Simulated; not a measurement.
# ScS2Rb, r2SCAN: a self-consistent calculation at fixed positions

Program: an electronic-structure code (development build), plane waves with its own PAW datasets. The cell is a known structure type with other elements put in, at an estimated volume. It was generated, and needn't be a real material.

## Input

Lengths are in Å, energies in eV and positions fractional. Keys for the starting density, mixing and convergence are left out.

```yaml
crystal:
  lattice:
    - [1.991892, 3.450054, 0.0]
    - [-1.991892, 3.450054, 0.0]
    - [-1.991892, 1.150015, 7.398915]
  atoms:
    - { symbol: Sc, position: [0.5, 0.0, 0.5] }
    - { symbol: S, position: [0.232, 0.536, 0.696] }
    - { symbol: S, position: [0.768, 0.464, 0.304] }
    - { symbol: Rb, position: [0.0, 0.0, 0.0] }
kpoints:
  mp_grid: { grid: [5, 6, 3], shift: [0.0, 0.0, 0.0] }
magnetization:
  spin_polarized: false
scf:
  occupations: { method: fermi_dirac, width: 0.0386 }
  lower_state_search: "off"
hamiltonian:
  pseudopotentials: { kind: paw }
  xc: r2scan
basis:
  ecutwfc: 500
```

## Result

- Free energy: -7238.0270 eV per cell, -1809.5067 eV per atom (its zero depends on the PAW datasets)
- Energy extrapolated to zero smearing: -7238.0270 eV per cell
- Valence electrons: 32
- k-points at the start of the run: 46
- Spin: not polarised

Electrons near each atom are the smooth valence density's integral over a sphere (radii in Å: Sc 1.40, S 1.32, Rb 1.40). The spheres may overlap, only waves up to 11 Å⁻¹ are summed, and the values aren't ionic charges.

| Atom | Electrons |
|---|---|
| Sc 1 | 9.27 |
| S 2 | 5.36 |
| S 3 | 5.36 |
| Rb 4 | 7.50 |

Long-wave Fourier components of the smooth valence density, as its integral over the cell times exp(-iG·r), in electrons:

| h k l | d, Å | Re | Im |
|---|---|---|---|
| 0 0 1 | 7.399 | -5.61 | 0.00 |
| 0 0 2 | 3.700 | 6.77 | 0.00 |
| 0 1 1 | 3.409 | -1.21 | 0.00 |
| 1 0 0 | 3.409 | -1.21 | 0.00 |
| 1 1 0 | 3.409 | -1.21 | 0.00 |
| 1 1 1 | 3.295 | 5.25 | 0.00 |
| 0 1 0 | 3.295 | 5.25 | 0.00 |
| 1 0 -1 | 3.295 | 5.25 | 0.00 |
| 0 1 2 | 2.930 | 14.8 | 0.00 |
| 1 0 1 | 2.930 | 14.8 | 0.00 |
| 1 1 -1 | 2.930 | 14.8 | 0.00 |
| 0 1 -1 | 2.724 | 0.30 | 0.00 |
| 1 0 -2 | 2.724 | 0.30 | 0.00 |
| 1 1 2 | 2.724 | 0.30 | 0.00 |

This state isn't known to be the ground state.
